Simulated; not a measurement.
# O4Zn2Ga2, PBE: a self-consistent calculation at fixed positions

Program: an electronic-structure code (development build), plane waves with its own PAW datasets. The cell is a known structure type with other elements put in, then strained and with its atoms displaced. It was generated, and needn't be a real material.

## Input

Lengths are in Å, energies in eV and positions fractional. Keys for the starting density, mixing and convergence are left out.

```yaml
crystal:
  lattice:
    - [2.850362, 0.019908, -0.008558]
    - [-1.40794, 2.45453, -0.003234]
    - [-0.03493, -0.035409, 11.671191]
  atoms:
    - { symbol: O, position: [0.31624, 0.658466, 0.08166] }
    - { symbol: O, position: [0.619824, 0.317405, 0.580898] }
    - { symbol: O, position: [0.369741, 0.67498, 0.419919] }
    - { symbol: O, position: [0.633511, 0.303333, 0.919413] }
    - { symbol: Zn, position: [0.349079, 0.684306, 0.250788] }
    - { symbol: Zn, position: [0.675359, 0.351865, 0.754782] }
    - { symbol: Ga, position: [0.02592, 0.997962, 0.9926] }
    - { symbol: Ga, position: [0.015474, 0.026095, 0.494178] }
kpoints:
  mp_grid: { grid: [7, 7, 2], shift: [0.0, 0.0, 0.5] }
magnetization:
  spin_polarized: false
scf:
  occupations: { method: gaussian, width: 0.0938 }
  lower_state_search: "off"
hamiltonian:
  pseudopotentials: { kind: paw }
  xc: pbe
basis:
  ecutwfc: 420
```

## Result

- Free energy: -16471.9131 eV per cell, -2058.9891 eV per atom (its zero depends on the PAW datasets)
- Energy extrapolated to zero smearing: -16471.9026 eV per cell
- Valence electrons: 74
- k-points at the start of the run: 49
- Spin: not polarised

Electrons near each atom are the smooth valence density's integral over a sphere (radii in Å: O 0.95, Zn 1.40, Ga 1.40). The spheres may overlap, only waves up to 11 Å⁻¹ are summed, and the values aren't ionic charges.

| Atom | Electrons |
|---|---|
| O 1 | 5.83 |
| O 2 | 5.84 |
| O 3 | 5.91 |
| O 4 | 5.94 |
| Zn 5 | 11.47 |
| Zn 6 | 11.48 |
| Ga 7 | 13.98 |
| Ga 8 | 13.98 |

Long-wave Fourier components of the smooth valence density, as its integral over the cell times exp(-iG·r), in electrons:

| h k l | d, Å | Re | Im |
|---|---|---|---|
| 0 0 1 | 11.671 | 0.26 | 0.11 |
| 0 0 2 | 5.835 | 13.3 | 2.49 |
| 0 0 3 | 3.890 | -0.86 | 0.33 |
| 0 0 4 | 2.918 | 26.2 | 1.81 |
| 1 0 0 | 2.482 | -1.42 | -2.35 |
| 0 1 0 | 2.464 | 1.86 | -0.86 |
| 1 -1 0 | 2.453 | 2.32 | -1.31 |
| 1 0 -1 | 2.432 | 19.3 | -1.12 |
| 1 0 1 | 2.424 | -17.3 | -0.21 |
| 0 1 -1 | 2.414 | -19.2 | 1.73 |
| 0 1 1 | 2.408 | 19.1 | -0.01 |
| 1 -1 -1 | 2.401 | -21.0 | -3.01 |
| 1 -1 1 | 2.399 | 18.1 | -1.59 |
| 0 0 5 | 2.334 | 0.74 | 0.33 |

This state isn't known to be the ground state.
